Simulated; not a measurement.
# Ag2Dy2Sb4, a composed functional: a self-consistent calculation at fixed positions

Program: an electronic-structure code (development build), plane waves with its own PAW datasets. The cell is a known structure type with other elements put in, at an estimated volume. It was generated, and needn't be a real material.

## Input

Lengths are in Å, energies in eV and positions fractional. Keys for the starting density, mixing and convergence are left out.

```yaml
crystal:
  lattice:
    - [4.335877, 0.0, 0.0]
    - [0.0, 4.335877, 0.0]
    - [0.0, 0.0, 10.72978]
  atoms:
    - { symbol: Ag, position: [0.75, 0.25, 0.0] }
    - { symbol: Ag, position: [0.25, 0.75, 0.0] }
    - { symbol: Dy, position: [0.25, 0.25, 0.7651] }
    - { symbol: Dy, position: [0.75, 0.75, 0.2349] }
    - { symbol: Sb, position: [0.25, 0.25, 0.322] }
    - { symbol: Sb, position: [0.75, 0.75, 0.678] }
    - { symbol: Sb, position: [0.75, 0.25, 0.5] }
    - { symbol: Sb, position: [0.25, 0.75, 0.5] }
kpoints:
  mp_grid: { grid: [4, 4, 2], shift: [0.5, 0.5, 0.5] }
magnetization:
  spin_polarized: false
scf:
  occupations: { method: fermi_dirac }
  lower_state_search: "off"
hamiltonian:
  pseudopotentials: { kind: paw }
  xc:
    exchange: { pbe: { weight: 1.0, kappa: 0.539, mu: 0.2538 } }
    correlation: lda
basis:
  ecutwfc: 420
```

## Result

- Free energy: -62979.4460 eV per cell, -7872.4307 eV per atom (its zero depends on the PAW datasets)
- Energy extrapolated to zero smearing: -62978.7513 eV per cell
- Valence electrons: 138
- k-points at the start of the run: 3
- Spin: not polarised

Electrons near each atom are the smooth valence density's integral over a sphere (radii in Å: Ag 1.40, Dy 1.40, Sb 1.40). The spheres may overlap, only waves up to 11 Å⁻¹ are summed, and the values aren't ionic charges.

| Atom | Electrons |
|---|---|
| Ag 1 | 17.99 |
| Ag 2 | 17.99 |
| Dy 3 | 17.93 |
| Dy 4 | 17.93 |
| Sb 5 | 13.35 |
| Sb 6 | 13.35 |
| Sb 7 | 13.33 |
| Sb 8 | 13.33 |

Long-wave Fourier components of the smooth valence density, as its integral over the cell times exp(-iG·r), in electrons:

| h k l | d, Å | Re | Im |
|---|---|---|---|
| 0 0 1 | 10.730 | -0.63 | 0.00 |
| 0 0 2 | 5.365 | 9.46 | 0.00 |
| 0 1 1 | 4.020 | 10.3 | 0.00 |
| 0 1 -1 | 4.020 | -10.3 | 0.00 |
| 1 0 1 | 4.020 | 10.3 | 0.00 |
| 1 0 -1 | 4.020 | -10.3 | 0.00 |
| 0 0 3 | 3.577 | 20.1 | 0.00 |
| 0 1 2 | 3.372 | 20.4 | 0.00 |
| 0 1 -2 | 3.372 | -20.4 | 0.00 |
| 1 0 2 | 3.372 | 20.4 | 0.00 |
| 1 0 -2 | 3.372 | -20.4 | 0.00 |
| 1 1 0 | 3.066 | -0.13 | 0.00 |
| 1 -1 0 | 3.066 | 0.13 | 0.00 |
| 1 1 1 | 2.948 | 12.7 | 0.00 |

A later search on this cell and these settings reached a state 2.7 meV per atom lower, so the state above isn't the ground state.
